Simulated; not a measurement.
# B3La3Pt6, PBE: a self-consistent calculation at fixed positions

Program: an electronic-structure code (development build), plane waves with its own PAW datasets. The cell is strained, with displaced atoms. It was generated, and needn't be a real material.

## Input

Lengths are in Å, energies in eV and positions fractional. Keys for the starting density, mixing and convergence are left out.

```yaml
crystal:
  lattice:
    - [5.434416, 0.034819, -0.069458]
    - [-2.687054, 4.625998, -0.002968]
    - [-0.099338, -0.062254, 7.502181]
  atoms:
    - { symbol: B, position: [0.512503, 0.00179, 0.48989] }
    - { symbol: B, position: [0.50321, 0.483586, 0.830371] }
    - { symbol: B, position: [0.986316, 0.492135, 0.177586] }
    - { symbol: La, position: [0.503444, 0.011162, 0.005535] }
    - { symbol: La, position: [0.516642, 0.50436, 0.332738] }
    - { symbol: La, position: [0.996244, 0.511183, 0.674525] }
    - { symbol: Pt, position: [0.158988, 0.313013, 0.006178] }
    - { symbol: Pt, position: [0.867388, 0.183733, 0.337105] }
    - { symbol: Pt, position: [0.687738, 0.856718, 0.672001] }
    - { symbol: Pt, position: [0.845624, 0.709634, 0.009881] }
    - { symbol: Pt, position: [0.158491, 0.860585, 0.323752] }
    - { symbol: Pt, position: [0.300379, 0.155361, 0.670133] }
kpoints:
  mp_grid: { grid: [4, 4, 3], shift: [0.5, 0.5, 0.5] }
magnetization:
  spin_polarized: false
scf:
  occupations: { method: gaussian, width: 0.0536 }
  lower_state_search: "off"
hamiltonian:
  pseudopotentials: { kind: paw }
  xc: pbe
basis:
  ecutwfc: 420
```

## Result

- Free energy: -94364.6964 eV per cell, -7863.7247 eV per atom (its zero depends on the PAW datasets)
- Energy extrapolated to zero smearing: -94364.6942 eV per cell
- Valence electrons: 150
- k-points at the start of the run: 24
- Spin: not polarised

Electrons near each atom are the smooth valence density's integral over a sphere (radii in Å: B 1.15, La 1.40, Pt 1.40). The spheres may overlap, only waves up to 11 Å⁻¹ are summed, and the values aren't ionic charges.

| Atom | Electrons |
|---|---|
| B 1 | 3.38 |
| B 2 | 3.47 |
| B 3 | 3.70 |
| La 4 | 8.43 |
| La 5 | 8.44 |
| La 6 | 8.40 |
| Pt 7 | 17.32 |
| Pt 8 | 17.50 |
| Pt 9 | 17.35 |
| Pt 10 | 17.37 |
| Pt 11 | 17.41 |
| Pt 12 | 17.36 |

Long-wave Fourier components of the smooth valence density, as the integral over the cell of the density times exp(-iG·r), in electrons:

| h k l | d, Å | Re | Im |
|---|---|---|---|
| 0 0 1 | 7.500 | 1.52 | -1.84 |
| 1 0 0 | 4.715 | 14.4 | -0.60 |
| 1 -1 0 | 4.664 | 14.2 | -0.11 |
| 0 1 0 | 4.643 | 13.8 | -2.27 |
| 1 0 -1 | 4.048 | 7.95 | 15.4 |
| 1 -1 -1 | 3.986 | 11.7 | -13.8 |
| 0 1 -1 | 3.976 | -14.1 | 0.29 |
| 1 0 1 | 3.938 | 6.78 | -16.1 |
| 1 -1 1 | 3.936 | 7.73 | 13.3 |
| 0 1 1 | 3.919 | -15.3 | 3.57 |
| 0 0 2 | 3.750 | -2.93 | -2.19 |
| 1 0 -2 | 2.980 | 3.42 | -6.05 |
| 1 -1 -2 | 2.943 | 5.80 | 11.0 |
| 0 1 -2 | 2.941 | -11.1 | 0.70 |

This state isn't known to be the ground state.
